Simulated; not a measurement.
# In6NaTl2Rh, PBE: a self-consistent calculation at fixed positions

Program: an electronic-structure code (development build), plane waves with its own PAW datasets. The cell is a known structure type with other elements put in, at an estimated volume. It was generated, and needn't be a real material.

## Input

Lengths are in Å, energies in eV and positions fractional. Keys for the starting density, mixing and convergence are left out.

```yaml
crystal:
  lattice:
    - [0.0, 5.011788, 5.011788]
    - [5.011788, 0.0, 5.011788]
    - [5.011788, 5.011788, 0.0]
  atoms:
    - { symbol: In, position: [0.767, 0.233, 0.233] }
    - { symbol: In, position: [0.233, 0.767, 0.233] }
    - { symbol: In, position: [0.233, 0.767, 0.767] }
    - { symbol: In, position: [0.767, 0.233, 0.767] }
    - { symbol: In, position: [0.233, 0.233, 0.767] }
    - { symbol: In, position: [0.767, 0.767, 0.233] }
    - { symbol: Na, position: [0.5, 0.5, 0.5] }
    - { symbol: Tl, position: [0.25, 0.25, 0.25] }
    - { symbol: Tl, position: [0.75, 0.75, 0.75] }
    - { symbol: Rh, position: [0.0, 0.0, 0.0] }
kpoints:
  mp_grid: { grid: [3, 3, 3], shift: [0.0, 0.0, 0.0] }
magnetization:
  spin_polarized: false
scf:
  occupations: { method: fermi_dirac }
  lower_state_search: "off"
hamiltonian:
  pseudopotentials: { kind: paw }
  xc: pbe
basis:
  ecutwfc: 420
```

## Result

- Free energy: -64360.0808 eV per cell, -6436.0081 eV per atom (its zero depends on the PAW datasets)
- Energy extrapolated to zero smearing: -64360.0059 eV per cell
- Valence electrons: 130
- k-points at the start of the run: 4
- Spin: not polarised

Electrons near each atom are the smooth valence density's integral over a sphere (radii in Å: In 1.40, Na 1.40, Tl 1.40, Rh 1.40). The spheres may overlap, only waves up to 11 Å⁻¹ are summed, and the values aren't ionic charges.

| Atom | Electrons |
|---|---|
| In 1 | 11.59 |
| In 2 | 11.59 |
| In 3 | 11.59 |
| In 4 | 11.59 |
| In 5 | 11.59 |
| In 6 | 11.59 |
| Na 7 | 8.77 |
| Tl 8 | 11.21 |
| Tl 9 | 11.21 |
| Rh 10 | 17.37 |

Long-wave Fourier components of the smooth valence density, as its integral over the cell times exp(-iG·r), in electrons:

| h k l | d, Å | Re | Im |
|---|---|---|---|
| 0 0 1 | 5.787 | 13.8 | 0.00 |
| 0 1 0 | 5.787 | 13.8 | 0.00 |
| 1 0 0 | 5.787 | 13.8 | 0.00 |
| 1 1 1 | 5.787 | 13.8 | 0.00 |
| 0 1 1 | 5.012 | 23.3 | 0.00 |
| 1 0 1 | 5.012 | 23.3 | 0.00 |
| 1 1 0 | 5.012 | 23.3 | 0.00 |
| 1 2 1 | 3.544 | 19.1 | 0.00 |
| 2 1 1 | 3.544 | 19.1 | 0.00 |
| 0 1 -1 | 3.544 | 19.1 | 0.00 |
| 1 0 -1 | 3.544 | 19.1 | 0.00 |
| 1 1 2 | 3.544 | 19.1 | 0.00 |
| 1 -1 0 | 3.544 | 19.1 | 0.00 |
| 0 1 2 | 3.022 | 2.75 | 0.00 |

This state isn't known to be the ground state.
